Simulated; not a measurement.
# Sb3CuHf2, r2SCAN +U: a self-consistent calculation at fixed positions

Program: an electronic-structure code (development build), plane waves with its own PAW datasets. The cell matches entry 1526691 of the Crystallography Open Database, at 1.011 times its volume per atom.

## Input

Lengths are in Å, energies in eV and positions fractional. Keys for the starting density, mixing and convergence are left out.

```yaml
crystal:
  lattice:
    - [3.935514, 0.0, 0.0]
    - [0.0, 3.935514, 0.0]
    - [0.0, 0.0, 8.625193]
  atoms:
    - { symbol: Sb, position: [0.5, 0.5, 0.0] }
    - { symbol: Cu, position: [0.0, 0.0, 0.0] }
    - { symbol: Hf, position: [0.0, 0.5, 0.734] }
    - { symbol: Hf, position: [0.5, 0.0, 0.266] }
    - { symbol: Sb, position: [0.0, 0.5, 0.382] }
    - { symbol: Sb, position: [0.5, 0.0, 0.618] }
kpoints:
  mp_grid: { grid: [5, 5, 2], shift: [0.5, 0.5, 0.0] }
magnetization:
  spin_polarized: false
scf:
  occupations: { method: fermi_dirac }
  lower_state_search: "off"
hamiltonian:
  pseudopotentials: { kind: paw }
  xc: r2scan
  hubbard:
    projectors: all-electron-ortho-atomic
    sites: [{ species: Cu, l: d, u_eff: 4.99 }]
basis:
  ecutwfc: 500
```

## Result

- Free energy: -57596.5646 eV per cell, -9599.4274 eV per atom (its zero depends on the PAW datasets)
- Energy extrapolated to zero smearing: -57596.5134 eV per cell
- Valence electrons: 116
- k-points at the start of the run: 12
- Spin: not polarised

Electrons near each atom are the smooth valence density's integral over a sphere (radii in Å: Sb 1.40, Cu 1.40, Hf 1.40). The spheres may overlap, only waves up to 11 Å⁻¹ are summed, and the values aren't ionic charges.

| Atom | Electrons |
|---|---|
| Sb 1 | 13.21 |
| Cu 2 | 18.52 |
| Hf 3 | 23.87 |
| Hf 4 | 23.87 |
| Sb 5 | 13.26 |
| Sb 6 | 13.26 |

Eigenvalues of the Hubbard occupation matrices (for one spin):

- Cu 2 3d: 0.97 0.98 0.98 0.98 0.99

Long-wave Fourier components of the smooth valence density, as its integral over the cell times exp(-iG·r), in electrons:

| h k l | d, Å | Re | Im |
|---|---|---|---|
| 0 0 1 | 8.625 | 6.79 | 0.00 |
| 0 0 2 | 4.313 | -11.1 | 0.00 |
| 0 1 0 | 3.936 | 5.35 | 0.00 |
| 1 0 0 | 3.936 | 5.35 | 0.00 |
| 0 1 1 | 3.580 | 5.53 | -24.5 |
| 0 1 -1 | 3.580 | 5.53 | 24.5 |
| 1 0 1 | 3.580 | 5.53 | 24.5 |
| 1 0 -1 | 3.580 | 5.53 | -24.5 |
| 0 1 2 | 2.907 | 5.79 | -10.5 |
| 0 1 -2 | 2.907 | 5.79 | 10.5 |
| 1 0 2 | 2.907 | 5.79 | 10.5 |
| 1 0 -2 | 2.907 | 5.79 | -10.5 |
| 0 0 3 | 2.875 | 43.5 | 0.00 |
| 1 1 0 | 2.783 | -27.1 | 0.00 |

This state isn't known to be the ground state.
